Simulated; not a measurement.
# TlCs2F6Bi, a composed functional: a self-consistent calculation at fixed positions

Program: an electronic-structure code (development build), plane waves with its own PAW datasets. The cell is a slab in vacuum. It was generated, and needn't be a real material.

## Input

Lengths are in Å, energies in eV and positions fractional. Keys for the starting density, mixing and convergence are left out.

```yaml
crystal:
  lattice:
    - [6.619337, 0.0, 0.0]
    - [3.412751, -5.853273, 0.0]
    - [0.0, 0.0, 21.19736253]
  atoms:
    - { symbol: Tl, position: [0.48109, 0.567579, 0.40099328] }
    - { symbol: Cs, position: [0.545207, 0.524139, 0.59900672] }
    - { symbol: Cs, position: [0.926266, 0.816746, 0.46650886] }
    - { symbol: F, position: [0.540268, 0.058082, 0.58475916] }
    - { symbol: F, position: [0.062812, 0.513791, 0.59426875] }
    - { symbol: F, position: [0.892593, 0.411954, 0.47675773] }
    - { symbol: F, position: [0.312396, 0.949517, 0.47255957] }
    - { symbol: F, position: [0.394708, 0.28362, 0.46579202] }
    - { symbol: F, position: [0.035948, 0.066903, 0.58212432] }
    - { symbol: Bi, position: [0.215687, 0.190878, 0.53653551] }
kpoints:
  mp_grid: { grid: [3, 3, 1], shift: [0.5, 0.0, 0.0] }
magnetization:
  spin_polarized: false
scf:
  occupations: { method: fermi_dirac, width: 0.0171 }
  lower_state_search: "off"
hamiltonian:
  pseudopotentials: { kind: paw }
  xc: { exchange: rpw86, correlation: pbe }
efield:
  axis: 3
  dipole_correction: true
basis:
  ecutwfc: 420
```

## Result

- Free energy: -40356.7844 eV per cell, -4035.6784 eV per atom (its zero depends on the PAW datasets)
- Energy extrapolated to zero smearing: -40356.7844 eV per cell
- Valence electrons: 88
- k-points at the start of the run: 5
- Spin: not polarised

Electrons near each atom are the smooth valence density's integral over a sphere (radii in Å: Tl 1.40, Cs 1.40, F 0.96, Bi 1.40). The spheres may overlap, only waves up to 11 Å⁻¹ are summed, and the values aren't ionic charges.

| Atom | Electrons |
|---|---|
| Tl 1 | 11.08 |
| Cs 2 | 6.65 |
| Cs 3 | 6.66 |
| F 4 | 6.68 |
| F 5 | 6.66 |
| F 6 | 6.66 |
| F 7 | 6.76 |
| F 8 | 6.68 |
| F 9 | 6.73 |
| Bi 10 | 13.06 |

Long-wave Fourier components of the smooth valence density, as its integral over the cell times exp(-iG·r), in electrons:

| h k l | d, Å | Re | Im |
|---|---|---|---|
| 0 0 1 | 21.197 | -79.0 | 6.50 |
| 0 0 2 | 10.599 | 55.5 | -10.4 |
| 0 0 3 | 7.066 | -26.4 | 10.0 |
| 0 1 0 | 5.853 | -4.06 | -12.7 |
| 1 1 0 | 5.805 | -6.34 | -10.0 |
| 1 0 0 | 5.718 | -4.53 | -16.8 |
| 0 1 1 | 5.642 | 8.02 | 17.7 |
| 0 1 -1 | 5.642 | -4.60 | 7.76 |
| 1 1 1 | 5.599 | 7.71 | 2.19 |
| 1 1 -1 | 5.599 | 7.95 | 16.6 |
| 1 0 1 | 5.521 | 3.93 | 22.2 |
| 1 0 -1 | 5.521 | 1.12 | 9.72 |
| 0 0 4 | 5.299 | 1.47 | -5.30 |
| 0 1 2 | 5.124 | -6.87 | -21.2 |

This state isn't known to be the ground state.
